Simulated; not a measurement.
# Ru2GdGe2, r2SCAN: a self-consistent calculation at fixed positions

Program: an electronic-structure code (development build), plane waves with its own PAW datasets. The cell is a known structure type with other elements put in, at an estimated volume. It was generated, and needn't be a real material.

## Input

Lengths are in Å, energies in eV and positions fractional. Keys for the starting density, mixing and convergence are left out.

```yaml
crystal:
  lattice:
    - [0.0, 4.266484, 0.0]
    - [4.266484, 0.0, 0.0]
    - [2.133242, 2.133242, -5.015095]
  atoms:
    - { symbol: Ru, position: [0.75, 0.25, 0.5] }
    - { symbol: Ru, position: [0.25, 0.75, 0.5] }
    - { symbol: Gd, position: [0.0, 0.0, 0.0] }
    - { symbol: Ge, position: [0.375, 0.375, 0.25] }
    - { symbol: Ge, position: [0.625, 0.625, 0.75] }
kpoints:
  mp_grid: { grid: [5, 5, 4], shift: [0.0, 0.0, 0.0] }
magnetization:
  spin_polarized: false
scf:
  occupations: { method: tetrahedron }
hamiltonian:
  pseudopotentials: { kind: paw }
  xc: r2scan
basis:
  ecutwfc: 500
```

## Result

- Free energy: -29728.7043 eV per cell, -5945.7409 eV per atom (its zero depends on the PAW datasets)
- Valence electrons: 78
- k-points at the start of the run: 51 (the crystal's symmetry wasn't imposed)
- Spin: not polarised

Electrons near each atom are the smooth valence density's integral over a sphere (radii in Å: Ru 1.40, Gd 1.40, Ge 1.40). The spheres may overlap, only waves up to 11 Å⁻¹ are summed, and the values aren't ionic charges.

| Atom | Electrons |
|---|---|
| Ru 1 | 15.32 |
| Ru 2 | 15.32 |
| Gd 3 | 15.77 |
| Ge 4 | 13.46 |
| Ge 5 | 13.46 |

Long-wave Fourier components of the smooth valence density, as its integral over the cell times exp(-iG·r), in electrons:

| h k l | d, Å | Re | Im |
|---|---|---|---|
| 0 0 1 | 5.015 | -12.2 | 0.00 |
| 0 1 0 | 3.926 | -2.89 | 0.00 |
| 0 1 1 | 3.926 | -2.88 | 0.00 |
| 1 0 0 | 3.926 | -2.88 | 0.00 |
| 1 0 1 | 3.926 | -2.89 | 0.00 |
| 1 1 1 | 3.017 | 10.5 | 0.00 |
| 1 -1 0 | 3.017 | 10.5 | 0.00 |
| 0 1 2 | 2.632 | 22.0 | 0.00 |
| 0 1 -1 | 2.632 | 22.0 | 0.00 |
| 1 0 2 | 2.632 | 22.0 | 0.00 |
| 1 0 -1 | 2.632 | 22.0 | 0.00 |
| 1 1 0 | 2.585 | 25.7 | 0.00 |
| 1 1 2 | 2.585 | 25.7 | 0.00 |
| 1 -1 1 | 2.585 | 25.7 | 0.00 |

This state isn't known to be the ground state.
